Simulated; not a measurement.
# Ir8Cm4, a composed functional: a self-consistent calculation at fixed positions

Program: an electronic-structure code (development build), plane waves with its own PAW datasets. The cell is strained, with displaced atoms. It was generated, and needn't be a real material.

## Input

Lengths are in Å, energies in eV and positions fractional. Keys for the starting density, mixing and convergence are left out.

```yaml
crystal:
  lattice:
    - [-3.931644, 7.776014, 3.716594]
    - [3.753724, 0.035502, 3.46767]
    - [3.808536, 3.836108, -0.01931]
  atoms:
    - { symbol: Ir, position: [0.316208, 0.967961, 0.590734] }
    - { symbol: Ir, position: [0.798265, 0.435746, 0.620745] }
    - { symbol: Ir, position: [0.05462, 0.68895, 0.608189] }
    - { symbol: Ir, position: [0.565212, 0.195117, 0.630934] }
    - { symbol: Ir, position: [0.313367, 0.946635, 0.102565] }
    - { symbol: Ir, position: [0.81588, 0.438262, 0.127634] }
    - { symbol: Ir, position: [0.309859, 0.441476, 0.618345] }
    - { symbol: Ir, position: [0.804139, 0.93797, 0.601144] }
    - { symbol: Cm, position: [0.999703, 0.995867, 0.991443] }
    - { symbol: Cm, position: [0.490998, 0.495307, 0.983204] }
    - { symbol: Cm, position: [0.125964, 0.363292, 0.249014] }
    - { symbol: Cm, position: [0.618274, 0.845948, 0.294835] }
kpoints:
  mp_grid: { grid: [2, 4, 4], shift: [0.5, 0.5, 0.5] }
magnetization:
  spin_polarized: false
scf:
  occupations: { method: fermi_dirac }
  lower_state_search: "off"
hamiltonian:
  pseudopotentials: { kind: paw }
  xc: { exchange: { slater: 0.36, b88: 0.64 }, correlation: pbe }
basis:
  ecutwfc: 420
```

## Result

- Free energy: -158799.7067 eV per cell, -13233.3089 eV per atom (its zero depends on the PAW datasets)
- Energy extrapolated to zero smearing: -158798.7355 eV per cell
- Valence electrons: 208
- k-points at the start of the run: 16
- Spin: not polarised

Electrons near each atom are the smooth valence density's integral over a sphere (radii in Å: Ir 1.40, Cm 1.40). The spheres may overlap, only waves up to 11 Å⁻¹ are summed, and the values aren't ionic charges.

| Atom | Electrons |
|---|---|
| Ir 1 | 16.21 |
| Ir 2 | 16.31 |
| Ir 3 | 16.10 |
| Ir 4 | 16.30 |
| Ir 5 | 16.23 |
| Ir 6 | 16.21 |
| Ir 7 | 16.26 |
| Ir 8 | 16.29 |
| Cm 9 | 15.62 |
| Cm 10 | 15.70 |
| Cm 11 | 15.64 |
| Cm 12 | 15.70 |

Long-wave Fourier components of the smooth valence density, as its integral over the cell times exp(-iG·r), in electrons:

| h k l | d, Å | Re | Im |
|---|---|---|---|
| 1 0 0 | 8.839 | -2.12 | 0.23 |
| 1 0 1 | 4.574 | 1.04 | -8.05 |
| 0 1 1 | 4.531 | 0.62 | -3.52 |
| 2 0 0 | 4.420 | -11.2 | 10.9 |
| 0 0 1 | 4.311 | -17.6 | 9.61 |
| 1 1 1 | 4.279 | -9.28 | -8.67 |
| 0 1 0 | 4.254 | -0.68 | -2.20 |
| 1 -1 0 | 4.220 | -5.24 | -13.2 |
| 2 0 1 | 3.852 | 5.98 | 6.21 |
| 1 -1 -1 | 3.823 | -2.43 | -2.51 |
| 1 1 0 | 3.537 | -2.25 | -1.70 |
| 2 -1 0 | 3.479 | -0.77 | -2.53 |
| 1 0 -1 | 3.422 | 3.58 | -1.12 |
| 2 1 1 | 3.408 | -0.74 | -5.04 |

This state isn't known to be the ground state.
